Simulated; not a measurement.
# Lu2V2N8, a composed functional: a self-consistent calculation at fixed positions

Program: an electronic-structure code (development build), plane waves with its own PAW datasets. The cell is a known structure type with other elements put in, at an estimated volume. It was generated, and needn't be a real material.

## Input

Lengths are in Å, energies in eV and positions fractional. Keys for the starting density, mixing and convergence are left out.

```yaml
crystal:
  lattice:
    - [-3.57889818, 3.57889818, 3.18986641]
    - [3.57889818, -3.57889818, 3.18986641]
    - [3.57889818, 3.57889818, -3.18986641]
  atoms:
    - { symbol: Lu, position: [0.875, 0.125, 0.75] }
    - { symbol: Lu, position: [0.125, 0.875, 0.25] }
    - { symbol: V, position: [0.625, 0.375, 0.25] }
    - { symbol: V, position: [0.375, 0.625, 0.75] }
    - { symbol: "N", position: [0.6403, 0.2051, 0.4352] }
    - { symbol: "N", position: [0.2051, 0.2699, 0.5648] }
    - { symbol: "N", position: [0.2699, 0.2051, 0.0648] }
    - { symbol: "N", position: [0.2051, 0.6403, 0.9352] }
    - { symbol: "N", position: [0.3597, 0.7949, 0.5648] }
    - { symbol: "N", position: [0.7949, 0.3597, 0.0648] }
    - { symbol: "N", position: [0.7301, 0.7949, 0.9352] }
    - { symbol: "N", position: [0.7949, 0.7301, 0.4352] }
kpoints:
  mp_grid: { grid: [4, 4, 4], shift: [0.5, 0.5, 0.5] }
magnetization:
  spin_polarized: false
scf:
  occupations: { method: fermi_dirac, width: 0.0552 }
  lower_state_search: "off"
hamiltonian:
  pseudopotentials: { kind: paw }
  xc: { exchange: { rpbe: 0.84, b88: 0.16 }, correlation: pbe }
basis:
  ecutwfc: 420
```

## Result

- Free energy: -38411.0006 eV per cell, -3200.9167 eV per atom (its zero depends on the PAW datasets)
- Energy extrapolated to zero smearing: -38410.9485 eV per cell
- Valence electrons: 116
- k-points at the start of the run: 11
- Spin: not polarised

Electrons near each atom are the smooth valence density's integral over a sphere (radii in Å: Lu 1.40, V 1.40, N 1.02). The spheres may overlap, only waves up to 11 Å⁻¹ are summed, and the values aren't ionic charges.

| Atom | Electrons |
|---|---|
| Lu 1 | 23.02 |
| Lu 2 | 23.02 |
| V 3 | 14.92 |
| V 4 | 14.92 |
| N 5 | 4.79 |
| N 6 | 4.79 |
| N 7 | 4.79 |
| N 8 | 4.79 |
| N 9 | 4.79 |
| N 10 | 4.79 |
| N 11 | 4.79 |
| N 12 | 4.79 |

Long-wave Fourier components of the smooth valence density, as its integral over the cell times exp(-iG·r), in electrons:

| h k l | d, Å | Re | Im |
|---|---|---|---|
| 0 1 0 | 4.763 | 12.9 | 0.00 |
| 0 1 -1 | 4.763 | -12.9 | 0.00 |
| 1 0 0 | 4.763 | 12.9 | 0.00 |
| 1 0 -1 | 4.763 | 12.9 | 0.00 |
| 1 -1 1 | 3.579 | -60.9 | 0.00 |
| 1 -1 -1 | 3.579 | 60.9 | 0.00 |
| 0 1 1 | 2.861 | 4.81 | 0.00 |
| 0 1 -2 | 2.861 | -4.81 | 0.00 |
| 1 0 1 | 2.861 | -4.81 | 0.00 |
| 1 0 -2 | 2.861 | -4.81 | 0.00 |
| 1 -2 0 | 2.861 | -4.81 | 0.00 |
| 1 -2 1 | 2.861 | -4.81 | 0.00 |
| 2 -1 0 | 2.861 | -4.81 | 0.00 |
| 2 -1 -1 | 2.861 | 4.81 | 0.00 |

This state isn't known to be the ground state.
